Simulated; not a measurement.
# Ni2NbGa, PBE: a self-consistent calculation at fixed positions

Program: an electronic-structure code (development build), plane waves with its own PAW datasets. The cell is a known structure type with other elements put in, then strained and with its atoms displaced. It was generated, and needn't be a real material.

## Input

Lengths are in Å, energies in eV and positions fractional. Keys for the starting density, mixing and convergence are left out.

```yaml
crystal:
  lattice:
    - [0.011001, 3.005363, 2.980153]
    - [3.012497, -0.001867, 2.993022]
    - [3.001528, 3.007262, 0.009102]
  atoms:
    - { symbol: Ni, position: [0.256186, 0.245998, 0.239252] }
    - { symbol: Ni, position: [0.75517, 0.739897, 0.743477] }
    - { symbol: Nb, position: [0.49958, 0.491967, 0.514132] }
    - { symbol: Ga, position: [0.003959, 0.999287, 0.003628] }
kpoints:
  mp_grid: { grid: [5, 5, 5], shift: [0.0, 0.5, 0.0] }
magnetization:
  spin_polarized: false
scf:
  occupations: { method: fermi_dirac }
  lower_state_search: "off"
hamiltonian:
  pseudopotentials: { kind: paw }
  xc: pbe
basis:
  ecutwfc: 420
```

## Result

- Free energy: -20016.1417 eV per cell, -5004.0354 eV per atom (its zero depends on the PAW datasets)
- Energy extrapolated to zero smearing: -20016.1033 eV per cell
- Valence electrons: 62
- k-points at the start of the run: 63
- Spin: not polarised

Electrons near each atom are the smooth valence density's integral over a sphere (radii in Å: Ni 1.38, Nb 1.40, Ga 1.40). The spheres may overlap, only waves up to 11 Å⁻¹ are summed, and the values aren't ionic charges.

| Atom | Electrons |
|---|---|
| Ni 1 | 17.99 |
| Ni 2 | 17.99 |
| Nb 3 | 11.48 |
| Ga 4 | 12.44 |

Long-wave Fourier components of the smooth valence density, as the integral over the cell of the density times exp(-iG·r), in electrons:

| h k l | d, Å | Re | Im |
|---|---|---|---|
| 0 1 0 | 3.470 | 1.42 | -0.38 |
| 1 1 1 | 3.467 | 2.23 | -0.12 |
| 0 0 1 | 3.453 | 2.39 | 0.50 |
| 1 0 0 | 3.450 | 1.89 | -0.26 |
| 1 0 1 | 3.007 | -11.5 | -1.54 |
| 0 1 1 | 3.002 | -11.3 | -3.14 |
| 1 1 0 | 2.982 | -11.4 | -0.06 |
| 1 1 2 | 2.124 | 33.1 | 1.59 |
| 1 -1 0 | 2.124 | 33.2 | -2.16 |
| 1 2 1 | 2.123 | 33.1 | 2.13 |
| 0 1 -1 | 2.119 | 33.2 | 0.54 |
| 2 1 1 | 2.116 | 33.2 | -0.03 |
| 1 0 -1 | 2.108 | 33.0 | -1.61 |
| 1 -1 1 | 1.814 | 3.96 | 0.07 |

This state isn't known to be the ground state. Spin polarisation was switched off, and a magnetic state may lie much lower.
